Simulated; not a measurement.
# InPr3N, PBE: a self-consistent calculation at fixed positions

Program: an electronic-structure code (development build), plane waves with its own PAW datasets. The cell is a known structure type with other elements put in, at an estimated volume. It was generated, and needn't be a real material.

## Input

Lengths are in Å, energies in eV and positions fractional. Keys for the starting density, mixing and convergence are left out.

```yaml
crystal:
  lattice:
    - [4.98176786, 0.0, 0.0]
    - [0.0, 4.98176786, 0.0]
    - [0.0, 0.0, 4.98176786]
  atoms:
    - { symbol: In, position: [0.0, 0.0, 0.0] }
    - { symbol: Pr, position: [0.5, 0.5, 0.0] }
    - { symbol: Pr, position: [0.0, 0.5, 0.5] }
    - { symbol: Pr, position: [0.5, 0.0, 0.5] }
    - { symbol: "N", position: [0.5, 0.5, 0.5] }
kpoints:
  mp_grid: { grid: [4, 4, 4], shift: [0.0, 0.0, 0.0] }
magnetization:
  spin_polarized: true
scf:
  occupations: { method: fermi_dirac, width: 0.1004 }
hamiltonian:
  pseudopotentials: { kind: paw }
  xc: pbe
basis:
  ecutwfc: 420
```

## Result

- Free energy: -26789.8930 eV per cell, -5357.9786 eV per atom (its zero depends on the PAW datasets)
- Energy extrapolated to zero smearing: -26789.6074 eV per cell
- Valence electrons: 57
- k-points at the start of the run: 36 (the crystal's symmetry wasn't imposed)
- Spin: collinear
- Total spin moment of the cell: about 7.0 μB

Electrons near each atom are the smooth valence density's integral over a sphere (radii in Å: In 1.40, Pr 1.40, N 1.02). The spheres may overlap, only waves up to 11 Å⁻¹ are summed, and the values aren't ionic charges. The spin moments are the program's own, from other spheres that don't overlap.

| Atom | Electrons | Spin moment, μB |
|---|---|---|
| In 1 | 11.51 | -0.06 |
| Pr 2 | 10.52 | 2.02 |
| Pr 3 | 10.52 | 2.02 |
| Pr 4 | 10.52 | 2.02 |
| N 5 | 4.83 | -0.14 |

Long-wave Fourier components of the smooth valence density, as its integral over the cell times exp(-iG·r), in electrons:

| h k l | d, Å | Re | Im |
|---|---|---|---|
| 0 0 1 | 4.982 | -3.18 | 0.00 |
| 0 1 0 | 4.982 | -3.18 | 0.00 |
| 1 0 0 | 4.982 | -3.18 | 0.00 |
| 0 1 1 | 3.523 | 5.66 | 0.00 |
| 0 1 -1 | 3.523 | 5.67 | 0.00 |
| 1 0 1 | 3.523 | 5.66 | 0.00 |
| 1 0 -1 | 3.523 | 5.68 | 0.00 |
| 1 1 0 | 3.523 | 5.66 | 0.00 |
| 1 -1 0 | 3.523 | 5.68 | 0.00 |
| 1 1 1 | 2.876 | 19.7 | 0.00 |
| 1 1 -1 | 2.876 | 19.7 | 0.00 |
| 1 -1 1 | 2.876 | 19.7 | 0.00 |
| 1 -1 -1 | 2.876 | 19.7 | 0.00 |
| 0 0 2 | 2.491 | 21.6 | 0.00 |

This state isn't known to be the ground state. An open f shell has many self-consistent states, and a run often ends in a higher one.
